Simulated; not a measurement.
# Te4Se2La2, LDA: a self-consistent calculation at fixed positions

Program: an electronic-structure code (development build), plane waves with its own PAW datasets. The cell is strained, with displaced atoms. It was generated, and needn't be a real material.

## Input

Lengths are in Å, energies in eV and positions fractional. Keys for the starting density, mixing and convergence are left out.

```yaml
crystal:
  lattice:
    - [4.263297, -0.036534, -0.02394]
    - [2.239668, -12.45362, 0.116353]
    - [0.024006, 0.043521, -4.338314]
  atoms:
    - { symbol: Te, position: [0.954859, 0.131434, 0.745091] }
    - { symbol: Te, position: [0.067023, 0.84524, 0.251912] }
    - { symbol: Te, position: [0.540221, 0.85854, 0.72259] }
    - { symbol: Te, position: [0.396176, 0.144873, 0.263527] }
    - { symbol: Se, position: [0.231054, 0.407981, 0.726105] }
    - { symbol: Se, position: [0.685541, 0.597028, 0.274743] }
    - { symbol: La, position: [0.15174, 0.640176, 0.723209] }
    - { symbol: La, position: [0.823958, 0.35264, 0.241735] }
kpoints:
  mp_grid: { grid: [4, 2, 4], shift: [0.5, 0.0, 0.0] }
magnetization:
  spin_polarized: false
scf:
  occupations: { method: fermi_dirac }
  lower_state_search: "off"
hamiltonian:
  pseudopotentials: { kind: paw }
  xc: lda
basis:
  ecutwfc: 420
```

## Result

- Free energy: -50237.1674 eV per cell, -6279.6459 eV per atom (its zero depends on the PAW datasets)
- Energy extrapolated to zero smearing: -50237.1373 eV per cell
- Valence electrons: 118
- k-points at the start of the run: 16
- Spin: not polarised

Electrons near each atom are the smooth valence density's integral over a sphere (radii in Å: Te 1.40, Se 1.40, La 1.40). The spheres may overlap, only waves up to 11 Å⁻¹ are summed, and the values aren't ionic charges.

| Atom | Electrons |
|---|---|
| Te 1 | 14.07 |
| Te 2 | 14.10 |
| Te 3 | 14.07 |
| Te 4 | 14.10 |
| Se 5 | 15.13 |
| Se 6 | 15.12 |
| La 7 | 8.21 |
| La 8 | 8.18 |

Long-wave Fourier components of the smooth valence density, as the integral over the cell of the density times exp(-iG·r), in electrons:

| h k l | d, Å | Re | Im |
|---|---|---|---|
| 0 1 0 | 12.432 | -0.23 | 1.33 |
| 0 2 0 | 6.216 | -5.46 | -1.31 |
| 0 0 1 | 4.337 | -8.38 | -0.21 |
| 1 1 0 | 4.214 | -7.42 | -6.23 |
| 1 0 0 | 4.189 | 4.11 | -6.21 |
| 0 3 0 | 4.144 | -25.2 | -3.40 |
| 0 1 -1 | 4.122 | -3.33 | -2.81 |
| 0 1 1 | 4.069 | 6.52 | -0.72 |
| 1 2 0 | 3.818 | 8.34 | 3.04 |
| 1 -1 0 | 3.764 | 7.28 | 2.03 |
| 0 2 -1 | 3.592 | 11.7 | -4.16 |
| 0 2 1 | 3.523 | -12.9 | 5.13 |
| 1 3 0 | 3.265 | -16.5 | -3.88 |
| 1 -2 0 | 3.209 | -13.4 | -1.17 |

This state isn't known to be the ground state.
